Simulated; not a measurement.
# Hg4Se4Co4Cl4, a composed functional: a self-consistent calculation at fixed positions

Program: an electronic-structure code (development build), plane waves with its own PAW datasets. The cell is a known structure type with other elements put in, at an estimated volume. It was generated, and needn't be a real material.

## Input

Lengths are in Å, energies in eV and positions fractional. Keys for the starting density, mixing and convergence are left out.

```yaml
crystal:
  lattice:
    - [6.84060945, 0.0, 0.0]
    - [0.0, 12.56544925, 0.0]
    - [0.0, 0.0, 4.18904094]
  atoms:
    - { symbol: Hg, position: [0.10824, 0.2606, 0.0] }
    - { symbol: Hg, position: [0.89176, 0.7394, 0.0] }
    - { symbol: Hg, position: [0.60824, 0.2394, 0.0] }
    - { symbol: Hg, position: [0.39176, 0.7606, 0.0] }
    - { symbol: Se, position: [0.3394, 0.1118, 0.0] }
    - { symbol: Se, position: [0.6606, 0.8882, 0.0] }
    - { symbol: Se, position: [0.8394, 0.3882, 0.0] }
    - { symbol: Se, position: [0.1606, 0.6118, 0.0] }
    - { symbol: Co, position: [0.2445, 0.0461, 0.5] }
    - { symbol: Co, position: [0.7555, 0.9539, 0.5] }
    - { symbol: Co, position: [0.7445, 0.4539, 0.5] }
    - { symbol: Co, position: [0.2555, 0.5461, 0.5] }
    - { symbol: Cl, position: [0.3545, 0.3767, 0.5] }
    - { symbol: Cl, position: [0.6455, 0.6233, 0.5] }
    - { symbol: Cl, position: [0.8545, 0.1233, 0.5] }
    - { symbol: Cl, position: [0.1455, 0.8767, 0.5] }
kpoints:
  mp_grid: { grid: [3, 2, 4], shift: [0.5, 0.0, 0.0] }
magnetization:
  spin_polarized: false
scf:
  occupations: { method: fermi_dirac }
  lower_state_search: "off"
hamiltonian:
  pseudopotentials: { kind: paw }
  xc:
    exchange: { pbe: { weight: 1.0, kappa: 0.54, mu: 0.1071 } }
    correlation: { pbe: { weight: 1.0, beta: 0.063 } }
basis:
  ecutwfc: 420
```

## Result

- Free energy: -100658.0145 eV per cell, -6291.1259 eV per atom (its zero depends on the PAW datasets)
- Energy extrapolated to zero smearing: -100657.5882 eV per cell
- Valence electrons: 240
- k-points at the start of the run: 12
- Spin: not polarised

Electrons near each atom are the smooth valence density's integral over a sphere (radii in Å: Hg 1.40, Se 1.40, Co 1.39, Cl 1.28). The spheres may overlap, only waves up to 11 Å⁻¹ are summed, and the values aren't ionic charges.

| Atom | Electrons |
|---|---|
| Hg 1 | 18.65 |
| Hg 2 | 18.65 |
| Hg 3 | 18.65 |
| Hg 4 | 18.65 |
| Se 5 | 15.26 |
| Se 6 | 15.26 |
| Se 7 | 15.26 |
| Se 8 | 15.26 |
| Co 9 | 16.50 |
| Co 10 | 16.50 |
| Co 11 | 16.50 |
| Co 12 | 16.50 |
| Cl 13 | 6.18 |
| Cl 14 | 6.18 |
| Cl 15 | 6.18 |
| Cl 16 | 6.18 |

Long-wave Fourier components of the smooth valence density, as its integral over the cell times exp(-iG·r), in electrons:

| h k l | d, Å | Re | Im |
|---|---|---|---|
| 0 2 0 | 6.283 | -7.53 | 0.00 |
| 1 1 0 | 6.008 | -14.6 | 0.00 |
| 1 -1 0 | 6.008 | -14.6 | 0.00 |
| 1 2 0 | 4.627 | -54.8 | 0.00 |
| 1 -2 0 | 4.627 | 54.8 | 0.00 |
| 0 0 1 | 4.189 | 36.0 | 0.00 |
| 1 3 0 | 3.572 | 15.7 | 0.00 |
| 1 -3 0 | 3.572 | 15.7 | 0.00 |
| 0 2 1 | 3.485 | -92.7 | 0.00 |
| 0 2 -1 | 3.485 | -92.7 | 0.00 |
| 1 1 1 | 3.436 | -30.6 | 0.00 |
| 1 1 -1 | 3.436 | -30.6 | 0.00 |
| 1 -1 1 | 3.436 | -30.6 | 0.00 |
| 1 -1 -1 | 3.436 | -30.6 | 0.00 |

This state isn't known to be the ground state.
